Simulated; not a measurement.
# K4Na2F12Mo2, PBEsol: a self-consistent calculation at fixed positions

Program: an electronic-structure code (development build), plane waves with its own PAW datasets. The cell is a slab in vacuum. It was generated, and needn't be a real material.

## Input

Lengths are in Å, energies in eV and positions fractional. Keys for the starting density, mixing and convergence are left out.

```yaml
crystal:
  lattice:
    - [5.905709, 0.0, 0.0]
    - [3.078463, -4.976243, 0.0]
    - [0.0, 0.0, 24.9895724]
  atoms:
    - { symbol: K, position: [0.346537, 0.39905, 0.37794177] }
    - { symbol: K, position: [0.585102, 0.833487, 0.57564538] }
    - { symbol: K, position: [0.987924, 0.107466, 0.47089395] }
    - { symbol: K, position: [0.222907, 0.551547, 0.6650563] }
    - { symbol: Na, position: [0.641222, 0.769843, 0.42476752] }
    - { symbol: Na, position: [0.921205, 0.182256, 0.62236996] }
    - { symbol: F, position: [0.342287, 0.897262, 0.37352932] }
    - { symbol: F, position: [0.569263, 0.363088, 0.57024198] }
    - { symbol: F, position: [0.82662, 0.384261, 0.37529475] }
    - { symbol: F, position: [0.119035, 0.764118, 0.57353327] }
    - { symbol: F, position: [0.971423, 0.604601, 0.47421574] }
    - { symbol: F, position: [0.226039, 0.98924, 0.66827915] }
    - { symbol: F, position: [0.461703, 0.116697, 0.47202552] }
    - { symbol: F, position: [0.710723, 0.550459, 0.67357244] }
    - { symbol: F, position: [0.459093, 0.601457, 0.47720722] }
    - { symbol: F, position: [0.705265, 0.043555, 0.67104297] }
    - { symbol: F, position: [0.84402, 0.936488, 0.37877277] }
    - { symbol: F, position: [0.130662, 0.297055, 0.57060355] }
    - { symbol: Mo, position: [0.011205, 0.03219, 0.32642756] }
    - { symbol: Mo, position: [0.269027, 0.495061, 0.52194467] }
kpoints:
  mp_grid: { grid: [4, 4, 1], shift: [0.5, 0.0, 0.0] }
magnetization:
  spin_polarized: false
scf:
  occupations: { method: fermi_dirac }
hamiltonian:
  pseudopotentials: { kind: paw }
  xc: pbesol
basis:
  ecutwfc: 420
```

## Result

- Free energy: -28420.9115 eV per cell, -1421.0456 eV per atom (its zero depends on the PAW datasets)
- Energy extrapolated to zero smearing: -28420.4283 eV per cell
- Valence electrons: 166
- k-points at the start of the run: 8
- Spin: not polarised

Electrons near each atom are the smooth valence density's integral over a sphere (radii in Å: K 1.40, Na 1.40, F 0.96, Mo 1.40). The spheres may overlap, only waves up to 11 Å⁻¹ are summed, and the values aren't ionic charges.

| Atom | Electrons |
|---|---|
| K 1 | 7.83 |
| K 2 | 7.83 |
| K 3 | 7.83 |
| K 4 | 7.83 |
| Na 5 | 8.87 |
| Na 6 | 8.87 |
| F 7 | 6.71 |
| F 8 | 6.72 |
| F 9 | 6.67 |
| F 10 | 6.75 |
| F 11 | 6.75 |
| F 12 | 6.59 |
| F 13 | 6.69 |
| F 14 | 6.53 |
| F 15 | 6.75 |
| F 16 | 6.55 |
| F 17 | 6.75 |
| F 18 | 6.68 |
| Mo 19 | 12.68 |
| Mo 20 | 13.32 |

Long-wave Fourier components of the smooth valence density, as the integral over the cell of the density times exp(-iG·r), in electrons:

| h k l | d, Å | Re | Im |
|---|---|---|---|
| 0 0 1 | 24.990 | -126 | 5.41 |
| 0 0 2 | 12.495 | 41.0 | -3.63 |
| 0 0 3 | 8.330 | 23.2 | -3.55 |
| 0 0 4 | 6.247 | -29.9 | 6.44 |
| 1 1 0 | 5.135 | 15.2 | 0.28 |
| 1 1 1 | 5.030 | -9.90 | -6.52 |
| 1 1 -1 | 5.030 | -3.55 | -0.64 |
| 1 0 0 | 5.022 | 7.39 | -6.58 |
| 0 0 5 | 4.998 | -0.43 | 0.98 |
| 0 1 0 | 4.976 | 2.80 | -0.49 |
| 1 0 1 | 4.924 | 0.90 | 2.69 |
| 1 0 -1 | 4.924 | -3.72 | 12.4 |
| 0 1 1 | 4.880 | 5.56 | -10.9 |
| 0 1 -1 | 4.880 | 2.44 | 9.67 |

This state isn't known to be the ground state.
